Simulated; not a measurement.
# RhBi2, LDA: a self-consistent calculation at fixed positions

Program: an electronic-structure code (development build), plane waves with its own PAW datasets. The cell is a known structure type with other elements put in, at an estimated volume. It was generated, and needn't be a real material.

## Input

Lengths are in Å, energies in eV and positions fractional. Keys for the starting density, mixing and convergence are left out.

```yaml
crystal:
  lattice:
    - [0.0, 3.396551, 0.0]
    - [3.396551, 0.0, 0.0]
    - [1.698276, 1.698276, -6.558213]
  atoms:
    - { symbol: Rh, position: [0.0, 0.0, 0.0] }
    - { symbol: Bi, position: [0.363, 0.363, 0.274] }
    - { symbol: Bi, position: [0.637, 0.637, 0.726] }
kpoints:
  mp_grid: { grid: [6, 6, 3], shift: [0.0, 0.0, 0.5] }
magnetization:
  spin_polarized: false
scf:
  occupations: { method: fermi_dirac }
  lower_state_search: "off"
hamiltonian:
  pseudopotentials: { kind: paw }
  xc: lda
basis:
  ecutwfc: 420
```

## Result

- Free energy: -30450.5072 eV per cell, -10150.1691 eV per atom (its zero depends on the PAW datasets)
- Energy extrapolated to zero smearing: -30450.4656 eV per cell
- Valence electrons: 47
- k-points at the start of the run: 34
- Spin: not polarised

Electrons near each atom are the smooth valence density's integral over a sphere (radii in Å: Rh 1.40, Bi 1.40). The spheres may overlap, only waves up to 11 Å⁻¹ are summed, and the values aren't ionic charges.

| Atom | Electrons |
|---|---|
| Rh 1 | 16.07 |
| Bi 2 | 12.79 |
| Bi 3 | 12.79 |

Long-wave Fourier components of the smooth valence density, as the integral over the cell of the density times exp(-iG·r), in electrons:

| h k l | d, Å | Re | Im |
|---|---|---|---|
| 0 0 1 | 6.558 | 11.5 | 0.00 |
| 0 1 0 | 3.288 | 0.29 | 0.00 |
| 0 1 1 | 3.288 | 0.29 | 0.00 |
| 1 0 0 | 3.288 | 0.29 | 0.00 |
| 1 0 1 | 3.288 | 0.29 | 0.00 |
| 0 0 2 | 3.279 | -4.95 | 0.00 |
| 0 1 2 | 2.682 | 21.4 | 0.00 |
| 0 1 -1 | 2.682 | 21.4 | 0.00 |
| 1 0 2 | 2.682 | 21.4 | 0.00 |
| 1 0 -1 | 2.682 | 21.4 | 0.00 |
| 1 -1 0 | 2.402 | 20.4 | 0.00 |
| 1 1 1 | 2.402 | 20.4 | 0.00 |
| 1 1 0 | 2.255 | 6.21 | 0.00 |
| 1 -1 1 | 2.255 | 6.21 | 0.00 |

This state isn't known to be the ground state.
